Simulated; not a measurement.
# LiHg, r2SCAN: a self-consistent calculation at fixed positions

Program: an electronic-structure code (development build), plane waves with its own PAW datasets. The cell is a known structure type with other elements put in, then strained and with its atoms displaced. It was generated, and needn't be a real material.

## Input

Lengths are in Å, energies in eV and positions fractional. Keys for the starting density, mixing and convergence are left out.

```yaml
crystal:
  lattice:
    - [-0.080706, 2.579522, 2.614647]
    - [2.592367, -0.061966, 2.595907]
    - [2.534504, 2.502919, -0.004103]
  atoms:
    - { symbol: Li, position: [0.005619, 0.03191, 0.980534] }
    - { symbol: Hg, position: [0.501339, 0.518386, 0.556799] }
kpoints:
  mp_grid: { grid: [6, 6, 6], shift: [0.5, 0.5, 0.5] }
magnetization:
  spin_polarized: false
scf:
  occupations: { method: fermi_dirac, width: 0.0734 }
  lower_state_search: "off"
hamiltonian:
  pseudopotentials: { kind: paw }
  xc: r2scan
basis:
  ecutwfc: 500
```

## Result

- Free energy: -14033.1589 eV per cell, -7016.5794 eV per atom (its zero depends on the PAW datasets)
- Energy extrapolated to zero smearing: -14033.1546 eV per cell
- Valence electrons: 23
- k-points at the start of the run: 108
- Spin: not polarised

Electrons near each atom are the smooth valence density's integral over a sphere (radii in Å: Li 1.40, Hg 1.40). The spheres may overlap, only waves up to 11 Å⁻¹ are summed, and the values aren't ionic charges.

| Atom | Electrons |
|---|---|
| Li 1 | 3.10 |
| Hg 2 | 18.67 |

Long-wave Fourier components of the smooth valence density, as the integral over the cell of the density times exp(-iG·r), in electrons:

| h k l | d, Å | Re | Im |
|---|---|---|---|
| 1 0 0 | 3.063 | -10.9 | 0.04 |
| 0 1 0 | 3.034 | -10.7 | 1.08 |
| 0 0 1 | 2.944 | -9.71 | 4.55 |
| 1 1 1 | 2.938 | -9.09 | 5.50 |
| 1 1 0 | 2.607 | 12.5 | -1.74 |
| 0 1 1 | 2.601 | 11.4 | -5.10 |
| 1 0 1 | 2.569 | 11.7 | -3.71 |
| 1 -1 0 | 1.879 | 8.36 | 0.98 |
| 1 0 -1 | 1.849 | 7.80 | 2.10 |
| 2 1 1 | 1.835 | 7.31 | -3.36 |
| 1 2 1 | 1.833 | 6.88 | -4.20 |
| 0 1 -1 | 1.825 | 7.78 | 1.14 |
| 1 1 2 | 1.781 | 5.63 | -4.70 |
| 1 -1 -1 | 1.595 | -3.19 | -2.17 |

This state isn't known to be the ground state.
